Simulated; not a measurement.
# SnAs2S5SeK2, a composed functional: a self-consistent calculation at fixed positions

Program: an electronic-structure code (development build), plane waves with its own PAW datasets. The cell is a crystal's, with a point defect. It was generated, and needn't be a real material.

## Input

Lengths are in Å, energies in eV and positions fractional. Keys for the starting density, mixing and convergence are left out.

```yaml
crystal:
  lattice:
    - [3.276817, 5.667206, -0.004984]
    - [-3.282334, 5.670391, 4.0e-05]
    - [-0.005388, -0.003061, 7.030189]
  atoms:
    - { symbol: Sn, position: [0.005996, 0.995437, 0.004839] }
    - { symbol: As, position: [0.340309, 0.322825, 0.068281] }
    - { symbol: As, position: [0.668642, 0.65888, 0.938044] }
    - { symbol: S, position: [0.101158, 0.226017, 0.224092] }
    - { symbol: S, position: [0.646168, 0.129418, 0.228781] }
    - { symbol: S, position: [0.216681, 0.662548, 0.225526] }
    - { symbol: S, position: [0.871974, 0.780284, 0.771188] }
    - { symbol: Se, position: [0.334005, 0.895916, 0.776726] }
    - { symbol: S, position: [0.779866, 0.340864, 0.78434] }
    - { symbol: K, position: [0.329654, 0.343425, 0.602509] }
    - { symbol: K, position: [0.667755, 0.664834, 0.405316] }
kpoints:
  mp_grid: { grid: [3, 3, 3], shift: [0.5, 0.5, 0.5] }
magnetization:
  spin_polarized: false
scf:
  occupations: { method: fermi_dirac }
  lower_state_search: "off"
hamiltonian:
  pseudopotentials: { kind: paw }
  xc: { exchange: r2scan, correlation: pbe }
basis:
  ecutwfc: 500
```

## Result

- Free energy: -28866.1118 eV per cell, -2624.1920 eV per atom (its zero depends on the PAW datasets)
- Energy extrapolated to zero smearing: -28866.1118 eV per cell
- Valence electrons: 108
- k-points at the start of the run: 14
- Spin: not polarised

Electrons near each atom are the smooth valence density's integral over a sphere (radii in Å: Sn 1.40, As 1.40, S 1.32, Se 1.40, K 1.40). The spheres may overlap, only waves up to 11 Å⁻¹ are summed, and the values aren't ionic charges.

| Atom | Electrons |
|---|---|
| Sn 1 | 12.33 |
| As 2 | 14.41 |
| As 3 | 14.47 |
| S 4 | 5.47 |
| S 5 | 5.56 |
| S 6 | 5.46 |
| S 7 | 5.46 |
| Se 8 | 15.31 |
| S 9 | 5.54 |
| K 10 | 7.86 |
| K 11 | 7.85 |

Long-wave Fourier components of the smooth valence density, as its integral over the cell times exp(-iG·r), in electrons:

| h k l | d, Å | Re | Im |
|---|---|---|---|
| 0 0 1 | 7.030 | 31.3 | 8.83 |
| 0 1 0 | 5.680 | 1.98 | 4.98 |
| 1 0 0 | 5.675 | -9.97 | -7.92 |
| 1 1 0 | 5.669 | -3.89 | -10.0 |
| 0 1 1 | 4.420 | -7.20 | 6.88 |
| 1 0 -1 | 4.420 | 4.31 | 3.28 |
| 0 1 -1 | 4.416 | 20.5 | -6.60 |
| 1 1 -1 | 4.415 | -11.7 | -3.10 |
| 1 0 1 | 4.412 | 3.64 | -5.77 |
| 1 1 1 | 4.411 | 22.5 | -1.87 |
| 0 0 2 | 3.515 | 0.55 | 1.96 |
| 1 -1 0 | 3.280 | 25.5 | -5.75 |
| 1 2 0 | 3.276 | 39.3 | -5.15 |
| 2 1 0 | 3.273 | 26.3 | 1.73 |

This state isn't known to be the ground state.
